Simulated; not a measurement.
# V2Rb2Br6, BLYP: a self-consistent calculation at fixed positions

Program: an electronic-structure code (development build), plane waves with its own PAW datasets. The cell is a slab in vacuum. It was generated, and needn't be a real material.

## Input

Lengths are in Å, energies in eV and positions fractional. Keys for the starting density, mixing and convergence are left out.

```yaml
crystal:
  lattice:
    - [7.55957, 0.0, 0.0]
    - [-4.011734, 6.330347, 0.0]
    - [0.0, 0.0, 21.71035317]
  atoms:
    - { symbol: V, position: [0.00181, 0.995815, 0.39151827] }
    - { symbol: V, position: [0.022649, 0.039383, 0.53154175] }
    - { symbol: Rb, position: [0.323773, 0.653053, 0.60267956] }
    - { symbol: Rb, position: [0.692868, 0.369842, 0.4635686] }
    - { symbol: Br, position: [0.180178, 0.348334, 0.46410793] }
    - { symbol: Br, position: [0.886691, 0.201925, 0.60771883] }
    - { symbol: Br, position: [0.648694, 0.817867, 0.4700371] }
    - { symbol: Br, position: [0.863921, 0.666676, 0.60848173] }
    - { symbol: Br, position: [0.187516, 0.854001, 0.46862092] }
    - { symbol: Br, position: [0.358738, 0.176233, 0.6080781] }
kpoints:
  mp_grid: { grid: [3, 3, 1], shift: [0.0, 0.5, 0.0] }
magnetization:
  spin_polarized: false
scf:
  occupations: { method: fermi_dirac }
  lower_state_search: "off"
hamiltonian:
  pseudopotentials: { kind: paw }
  xc: blyp
efield:
  axis: 3
  dipole_correction: true
  amplitude: -0.022
basis:
  ecutwfc: 420
```

## Result

- Free energy: -29172.8001 eV per cell, -2917.2800 eV per atom (its zero depends on the PAW datasets)
- Energy extrapolated to zero smearing: -29172.4922 eV per cell
- Valence electrons: 86
- k-points at the start of the run: 5
- Spin: not polarised

Electrons near each atom are the smooth valence density's integral over a sphere (radii in Å: V 1.40, Rb 1.40, Br 1.40). The spheres may overlap, only waves up to 11 Å⁻¹ are summed, and the values aren't ionic charges.

| Atom | Electrons |
|---|---|
| V 1 | 11.66 |
| V 2 | 11.82 |
| Rb 3 | 7.44 |
| Rb 4 | 7.43 |
| Br 5 | 6.13 |
| Br 6 | 6.06 |
| Br 7 | 6.06 |
| Br 8 | 6.02 |
| Br 9 | 6.08 |
| Br 10 | 6.02 |

Long-wave Fourier components of the smooth valence density, as the integral over the cell of the density times exp(-iG·r), in electrons:

| h k l | d, Å | Re | Im |
|---|---|---|---|
| 0 0 1 | 21.710 | -74.5 | 6.71 |
| 0 0 2 | 10.855 | 46.0 | -8.65 |
| 0 0 3 | 7.237 | -14.2 | 4.34 |
| 1 -1 0 | 6.595 | 21.2 | 0.13 |
| 1 0 0 | 6.385 | 22.9 | -3.69 |
| 0 1 0 | 6.330 | 17.5 | -2.38 |
| 1 -1 1 | 6.310 | -19.4 | -5.80 |
| 1 -1 -1 | 6.310 | -17.4 | 5.30 |
| 1 0 1 | 6.126 | -17.7 | -0.57 |
| 1 0 -1 | 6.126 | -21.3 | 6.84 |
| 0 1 1 | 6.077 | -14.7 | -3.55 |
| 0 1 -1 | 6.077 | -15.7 | 8.01 |
| 1 -1 2 | 5.636 | 13.6 | 8.05 |
| 1 -1 -2 | 5.636 | 9.52 | -7.15 |

This state isn't known to be the ground state.
